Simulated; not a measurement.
# In2Ni2O5, r2SCAN +U: a self-consistent calculation at fixed positions

Program: an electronic-structure code (development build), plane waves with its own PAW datasets. The cell is a crystal's, with a point defect. It was generated, and needn't be a real material.

## Input

Lengths are in Å, energies in eV and positions fractional. Keys for the starting density, mixing and convergence are left out.

```yaml
crystal:
  lattice:
    - [3.338199, -0.044324, -0.005752]
    - [-1.707485, 2.897999, 0.010838]
    - [-0.021048, 0.033643, 11.993189]
  atoms:
    - { symbol: In, position: [0.954826, 0.977883, 0.00143] }
    - { symbol: In, position: [0.033178, 0.041155, 0.495076] }
    - { symbol: Ni, position: [0.67089, 0.30922, 0.262308], spin: 2.0 }
    - { symbol: Ni, position: [0.319899, 0.644485, 0.750387], spin: 2.0 }
    - { symbol: O, position: [0.710853, 0.355697, 0.082976] }
    - { symbol: O, position: [0.657187, 0.337144, 0.420807] }
    - { symbol: O, position: [0.349398, 0.715671, 0.918994] }
    - { symbol: O, position: [0.02338, 0.030171, 0.2624] }
    - { symbol: O, position: [0.9801, 0.005452, 0.758909] }
kpoints:
  mp_grid: { grid: [6, 6, 2], shift: [0.5, 0.0, 0.5] }
magnetization:
  spin_polarized: true
scf:
  occupations: { method: fermi_dirac }
hamiltonian:
  pseudopotentials: { kind: paw }
  xc: r2scan
  hubbard:
    projectors: all-electron-ortho-atomic
    sites: [{ species: Ni, l: d, u_eff: 5.99 }]
basis:
  ecutwfc: 500
```

## Result

- Free energy: -25750.4068 eV per cell, -2861.1563 eV per atom (its zero depends on the PAW datasets)
- Energy extrapolated to zero smearing: -25750.3464 eV per cell
- Valence electrons: 92
- k-points at the start of the run: 36
- Spin: collinear
- Total spin moment of the cell: about 3.4 μB

Electrons near each atom are the smooth valence density's integral over a sphere (radii in Å: In 1.40, Ni 1.38, O 0.95). The spheres may overlap, only waves up to 11 Å⁻¹ are summed, and the values aren't ionic charges. The spin moments are the program's own, from other spheres that don't overlap.

| Atom | Electrons | Spin moment, μB |
|---|---|---|
| In 1 | 11.79 | 0.00 |
| In 2 | 11.56 | 0.00 |
| Ni 3 | 18.04 | 1.59 |
| Ni 4 | 17.78 | 1.68 |
| O 5 | 5.71 | -0.14 |
| O 6 | 5.78 | -0.06 |
| O 7 | 5.74 | -0.02 |
| O 8 | 5.74 | -0.08 |
| O 9 | 5.70 | 0.10 |

Long-wave Fourier components of the smooth valence density, as its integral over the cell times exp(-iG·r), in electrons:

| h k l | d, Å | Re | Im |
|---|---|---|---|
| 0 0 1 | 11.993 | 3.76 | -3.33 |
| 0 0 2 | 5.997 | -13.2 | 9.23 |
| 0 0 3 | 3.998 | 3.57 | -6.65 |
| 0 0 4 | 2.998 | 43.7 | -1.73 |
| 1 -1 0 | 2.920 | 1.42 | -0.20 |
| 0 1 0 | 2.875 | 4.17 | -6.62 |
| 1 0 0 | 2.854 | 4.84 | 4.40 |
| 1 -1 -1 | 2.841 | 24.5 | 1.87 |
| 1 -1 1 | 2.834 | -30.0 | 7.77 |
| 0 1 1 | 2.799 | -29.2 | 6.25 |
| 0 1 -1 | 2.792 | 27.7 | 9.30 |
| 1 0 -1 | 2.776 | -28.1 | -0.81 |
| 1 0 1 | 2.776 | 26.4 | 0.72 |
| 1 -1 -2 | 2.631 | 16.1 | -1.72 |

This state isn't known to be the ground state.
